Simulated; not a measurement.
# Pt7Si7, a composed functional: a self-consistent calculation at fixed positions

Program: an electronic-structure code (development build), plane waves with its own PAW datasets. The system is an isolated atom, molecule or cluster in a periodic box.

## Input

Lengths are in Å, energies in eV and positions fractional. Keys for the starting density, mixing and convergence are left out.

```yaml
crystal:
  lattice:
    - [15.308849, 0.0, 0.0]
    - [0.0, 15.806812, 0.0]
    - [0.0, 0.0, 15.150747]
  atoms:
    - { symbol: Pt, position: [0.474235079, 0.345678962, 0.571920463] }
    - { symbol: Pt, position: [0.345034412, 0.484929931, 0.442781657] }
    - { symbol: Si, position: [0.39851878, 0.484048922, 0.595175673] }
    - { symbol: Si, position: [0.371056733, 0.334164777, 0.450881056] }
    - { symbol: Si, position: [0.617416562, 0.530948363, 0.627941083] }
    - { symbol: Pt, position: [0.486135667, 0.607466087, 0.651365058] }
    - { symbol: Si, position: [0.484374547, 0.665835223, 0.503261149] }
    - { symbol: Pt, position: [0.652960066, 0.379522152, 0.628823675] }
    - { symbol: Si, position: [0.589192426, 0.374532671, 0.473609658] }
    - { symbol: Pt, position: [0.51398834, 0.509954271, 0.502845612] }
    - { symbol: Pt, position: [0.611660755, 0.475701306, 0.352132013] }
    - { symbol: Si, position: [0.654965588, 0.591635552, 0.445638109] }
    - { symbol: Si, position: [0.462327364, 0.507963896, 0.348634942] }
    - { symbol: Pt, position: [0.384330593, 0.645923337, 0.368475141] }
kpoints:
  mp_grid: { grid: [1, 1, 1], shift: [0.0, 0.0, 0.0] }
magnetization:
  spin_polarized: false
scf:
  occupations: { method: fermi_dirac, width: 0.0121 }
  lower_state_search: "off"
hamiltonian:
  pseudopotentials: { kind: paw }
  xc: { exchange: r2scan, correlation: pbe }
basis:
  ecutwfc: 500
```

## Result

- Free energy: -92202.6657 eV per cell, -6585.9047 eV per atom (its zero depends on the PAW datasets)
- Energy extrapolated to zero smearing: -92202.6657 eV per cell
- Valence electrons: 154
- k-points at the start of the run: 1
- Spin: not polarised

Electrons near each atom are the smooth valence density's integral over a sphere (radii in Å: Pt 1.40, Si 1.40). The spheres may overlap, only waves up to 11 Å⁻¹ are summed, and the values aren't ionic charges.

| Atom | Electrons |
|---|---|
| Pt 1 | 17.04 |
| Pt 2 | 17.10 |
| Si 3 | 3.51 |
| Si 4 | 3.03 |
| Si 5 | 3.24 |
| Pt 6 | 17.03 |
| Si 7 | 3.10 |
| Pt 8 | 16.85 |
| Si 9 | 3.39 |
| Pt 10 | 17.50 |
| Pt 11 | 17.04 |
| Si 12 | 2.95 |
| Si 13 | 3.56 |
| Pt 14 | 16.83 |

Long-wave Fourier components of the smooth valence density, as its integral over the cell times exp(-iG·r), in electrons:

| h k l | d, Å | Re | Im |
|---|---|---|---|
| 0 1 0 | 15.807 | -121 | -4.92 |
| 1 0 0 | 15.309 | -120 | -1.78 |
| 0 0 1 | 15.151 | -118 | 0.62 |
| 1 1 0 | 10.997 | 109 | 0.74 |
| 1 -1 0 | 10.997 | 79.2 | -2.05 |
| 0 1 1 | 10.938 | 105 | 10.7 |
| 0 1 -1 | 10.938 | 80.0 | 4.54 |
| 1 0 1 | 10.769 | 79.1 | 0.99 |
| 1 0 -1 | 10.769 | 105 | 9.41 |
| 1 1 1 | 8.900 | -79.7 | -7.90 |
| 1 1 -1 | 8.900 | -80.7 | -8.16 |
| 1 -1 1 | 8.900 | -49.0 | 2.31 |
| 1 -1 -1 | 8.900 | -77.9 | 0.91 |
| 0 2 0 | 7.903 | 50.7 | 5.22 |

This state isn't known to be the ground state.
